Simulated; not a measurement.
# NiHgO3, r2SCANh: a self-consistent calculation at fixed positions

Program: an electronic-structure code (development build), plane waves with its own PAW datasets. The cell is a known structure type with other elements put in, at an estimated volume. It was generated, and needn't be a real material.

## Input

Lengths are in Å, energies in eV and positions fractional. Keys for the starting density, mixing and convergence are left out.

```yaml
crystal:
  lattice:
    - [3.79721106, 0.0, 0.0]
    - [0.0, 3.79721106, 0.0]
    - [0.0, 0.0, 3.79721106]
  atoms:
    - { symbol: Ni, position: [0.0, 0.0, 0.0], spin: 2.0 }
    - { symbol: Hg, position: [0.5, 0.5, 0.5] }
    - { symbol: O, position: [0.0, 0.5, 0.5] }
    - { symbol: O, position: [0.5, 0.0, 0.5] }
    - { symbol: O, position: [0.5, 0.5, 0.0] }
kpoints:
  mp_grid: { grid: [3, 3, 3], shift: [0, 0, 0] }
magnetization:
  spin_polarized: true
scf:
  occupations: { method: fermi_dirac }
hamiltonian:
  pseudopotentials: { kind: paw }
  xc: r2scanh
basis:
  ecutwfc: 500
```

## Result

The hybrid ran on the mesh above. Its free energy and density were then corrected to a 5×5×5 mesh, by adding the change that an r2SCAN run showed between the two meshes.

- Free energy: -21363.6623 eV per cell, -4272.7325 eV per atom (its zero depends on the PAW datasets)
- Valence electrons: 56
- Spin: collinear
- Total spin moment of the cell: about 1.9 μB

Electrons near each atom are the smooth valence density's integral over a sphere (radii in Å: Ni 1.38, Hg 1.40, O 0.95). The spheres may overlap, only waves up to 11 Å⁻¹ are summed, and the values aren't ionic charges. The spin moments are the program's own, from other spheres that don't overlap.

| Atom | Electrons | Spin moment, μB |
|---|---|---|
| Ni 1 | 16.46 | 1.75 |
| Hg 2 | 20.22 | 0.00 |
| O 3 | 5.84 | 0.04 |
| O 4 | 5.84 | 0.04 |
| O 5 | 5.84 | 0.07 |

Long-wave Fourier components of the smooth valence density, as its integral over the cell times exp(-iG·r), in electrons:

| h k l | d, Å | Re | Im |
|---|---|---|---|
| 0 0 1 | 3.797 | -4.85 | 0.00 |
| 0 1 0 | 3.797 | -4.84 | 0.00 |
| 1 0 0 | 3.797 | -4.84 | 0.00 |
| 0 1 1 | 2.685 | 19.6 | 0.00 |
| 0 1 -1 | 2.685 | 19.6 | 0.00 |
| 1 0 1 | 2.685 | 19.6 | 0.00 |
| 1 0 -1 | 2.685 | 19.6 | 0.00 |
| 1 1 0 | 2.685 | 19.6 | 0.00 |
| 1 -1 0 | 2.685 | 19.6 | 0.00 |
| 1 1 1 | 2.192 | 12.6 | 0.00 |
| 1 1 -1 | 2.192 | 12.6 | 0.00 |
| 1 -1 1 | 2.192 | 12.6 | 0.00 |
| 1 -1 -1 | 2.192 | 12.6 | 0.00 |
| 0 0 2 | 1.899 | 25.8 | 0.00 |

This state isn't known to be the ground state.
